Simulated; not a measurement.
# Al2K2O4, PBE: a self-consistent calculation at fixed positions

Program: an electronic-structure code (development build), plane waves with its own PAW datasets. The cell is strained, with displaced atoms. It was generated, and needn't be a real material.

## Input

Lengths are in Å, energies in eV and positions fractional. Keys for the starting density, mixing and convergence are left out.

```yaml
crystal:
  lattice:
    - [-0.006842, 3.98627, 3.965478]
    - [4.027733, -0.037521, 3.996157]
    - [4.023691, 4.012908, -0.033479]
  atoms:
    - { symbol: Al, position: [0.128634, 0.121872, 0.111007] }
    - { symbol: Al, position: [0.887212, 0.861544, 0.875266] }
    - { symbol: K, position: [0.376486, 0.352634, 0.374088] }
    - { symbol: K, position: [0.629642, 0.632017, 0.613614] }
    - { symbol: O, position: [0.993631, 0.003931, 0.01395] }
    - { symbol: O, position: [0.496673, 0.007036, 0.98414] }
    - { symbol: O, position: [0.993855, 0.987272, 0.500105] }
    - { symbol: O, position: [0.999155, 0.514672, 0.99088] }
kpoints:
  mp_grid: { grid: [4, 4, 4], shift: [0.5, 0.5, 0.0] }
magnetization:
  spin_polarized: false
scf:
  occupations: { method: cold, width: 0.0291 }
  lower_state_search: "off"
hamiltonian:
  pseudopotentials: { kind: paw }
  xc: pbe
basis:
  ecutwfc: 420
```

## Result

- Free energy: -6429.6713 eV per cell, -803.7089 eV per atom (its zero depends on the PAW datasets)
- Energy extrapolated to zero smearing: -6429.6713 eV per cell
- Valence electrons: 48
- k-points at the start of the run: 32
- Spin: not polarised

Electrons near each atom are the smooth valence density's integral over a sphere (radii in Å: Al 1.40, K 1.40, O 0.95). The spheres may overlap, only waves up to 11 Å⁻¹ are summed, and the values aren't ionic charges.

| Atom | Electrons |
|---|---|
| Al 1 | 4.88 |
| Al 2 | 4.81 |
| K 3 | 7.81 |
| K 4 | 7.81 |
| O 5 | 5.87 |
| O 6 | 5.81 |
| O 7 | 5.78 |
| O 8 | 5.85 |

Long-wave Fourier components of the smooth valence density, as the integral over the cell of the density times exp(-iG·r), in electrons:

| h k l | d, Å | Re | Im |
|---|---|---|---|
| 0 1 0 | 4.664 | 4.46 | 0.26 |
| 0 0 1 | 4.658 | 3.29 | 0.10 |
| 1 0 0 | 4.616 | 3.69 | 0.44 |
| 1 1 1 | 4.606 | -2.86 | -0.73 |
| 0 1 1 | 4.029 | -0.73 | -0.61 |
| 1 0 1 | 4.018 | 0.44 | -0.77 |
| 1 1 0 | 3.997 | -1.30 | 1.28 |
| 0 1 -1 | 2.857 | 10.2 | 0.07 |
| 1 -1 0 | 2.849 | 10.2 | -1.39 |
| 1 1 2 | 2.841 | -10.1 | -2.20 |
| 1 0 -1 | 2.839 | 10.2 | -0.13 |
| 1 2 1 | 2.837 | -9.88 | -3.20 |
| 2 1 1 | 2.811 | -9.96 | -0.74 |
| 1 -1 1 | 2.435 | -13.8 | -1.03 |

This state isn't known to be the ground state.
